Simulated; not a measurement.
# Ca2Al2F10, RPBE: a self-consistent calculation at fixed positions

Program: an electronic-structure code (development build), plane waves with its own PAW datasets. The cell is strained, with displaced atoms. It was generated, and needn't be a real material.

## Input

Lengths are in Å, energies in eV and positions fractional. Keys for the starting density, mixing and convergence are left out.

```yaml
crystal:
  lattice:
    - [4.253071, 2.978473, -0.013049]
    - [4.412497, -3.198344, 0.001704]
    - [3.102563, -0.062951, -6.41702]
  atoms:
    - { symbol: Ca, position: [0.560384, 0.470833, 0.743992] }
    - { symbol: Ca, position: [0.475926, 0.551681, 0.23824] }
    - { symbol: Al, position: [0.9966, 0.999358, 0.997623] }
    - { symbol: Al, position: [0.001864, 0.009204, 0.503634] }
    - { symbol: F, position: [0.944214, 0.065258, 0.749233] }
    - { symbol: F, position: [0.054264, 0.93752, 0.25622] }
    - { symbol: F, position: [0.733151, 0.288991, 0.031955] }
    - { symbol: F, position: [0.696905, 0.285359, 0.464643] }
    - { symbol: F, position: [0.271397, 0.710799, 0.980173] }
    - { symbol: F, position: [0.289352, 0.761602, 0.526455] }
    - { symbol: F, position: [0.77724, 0.779067, 0.127139] }
    - { symbol: F, position: [0.199627, 0.227005, 0.391902] }
    - { symbol: F, position: [0.199162, 0.199648, 0.897471] }
    - { symbol: F, position: [0.783543, 0.758917, 0.617156] }
kpoints:
  mp_grid: { grid: [4, 4, 3], shift: [0.0, 0.0, 0.5] }
magnetization:
  spin_polarized: false
scf:
  occupations: { method: fermi_dirac }
  lower_state_search: "off"
hamiltonian:
  pseudopotentials: { kind: paw }
  xc: rpbe
basis:
  ecutwfc: 420
```

## Result

- Free energy: -12848.8164 eV per cell, -917.7726 eV per atom (its zero depends on the PAW datasets)
- Energy extrapolated to zero smearing: -12848.8164 eV per cell
- Valence electrons: 96
- k-points at the start of the run: 26
- Spin: not polarised

Electrons near each atom are the smooth valence density's integral over a sphere (radii in Å: Ca 1.40, Al 1.40, F 0.96). The spheres may overlap, only waves up to 11 Å⁻¹ are summed, and the values aren't ionic charges.

| Atom | Electrons |
|---|---|
| Ca 1 | 8.66 |
| Ca 2 | 8.72 |
| Al 3 | 6.39 |
| Al 4 | 5.82 |
| F 5 | 6.88 |
| F 6 | 6.85 |
| F 7 | 6.84 |
| F 8 | 6.82 |
| F 9 | 6.84 |
| F 10 | 6.86 |
| F 11 | 6.84 |
| F 12 | 6.86 |
| F 13 | 6.88 |
| F 14 | 6.81 |

Long-wave Fourier components of the smooth valence density, as its integral over the cell times exp(-iG·r), in electrons:

| h k l | d, Å | Re | Im |
|---|---|---|---|
| 0 0 1 | 6.413 | -0.08 | -1.34 |
| 0 1 0 | 4.955 | 0.45 | 1.25 |
| 1 0 0 | 4.727 | 1.66 | 1.89 |
| 0 1 1 | 4.572 | 2.84 | 0.03 |
| 1 0 1 | 4.413 | -2.12 | 0.45 |
| 1 1 1 | 4.252 | 3.07 | 0.43 |
| 1 1 0 | 3.895 | 29.1 | -6.70 |
| 0 1 -1 | 3.486 | -4.68 | -0.47 |
| 1 0 -1 | 3.395 | 4.30 | -0.86 |
| 1 1 2 | 3.273 | 4.07 | -0.12 |
| 0 0 2 | 3.206 | 2.49 | -1.47 |
| 0 1 2 | 3.107 | 21.7 | -0.10 |
| 1 -1 0 | 3.085 | 20.7 | -1.99 |
| 1 0 2 | 3.063 | 19.1 | -1.57 |

This state isn't known to be the ground state.
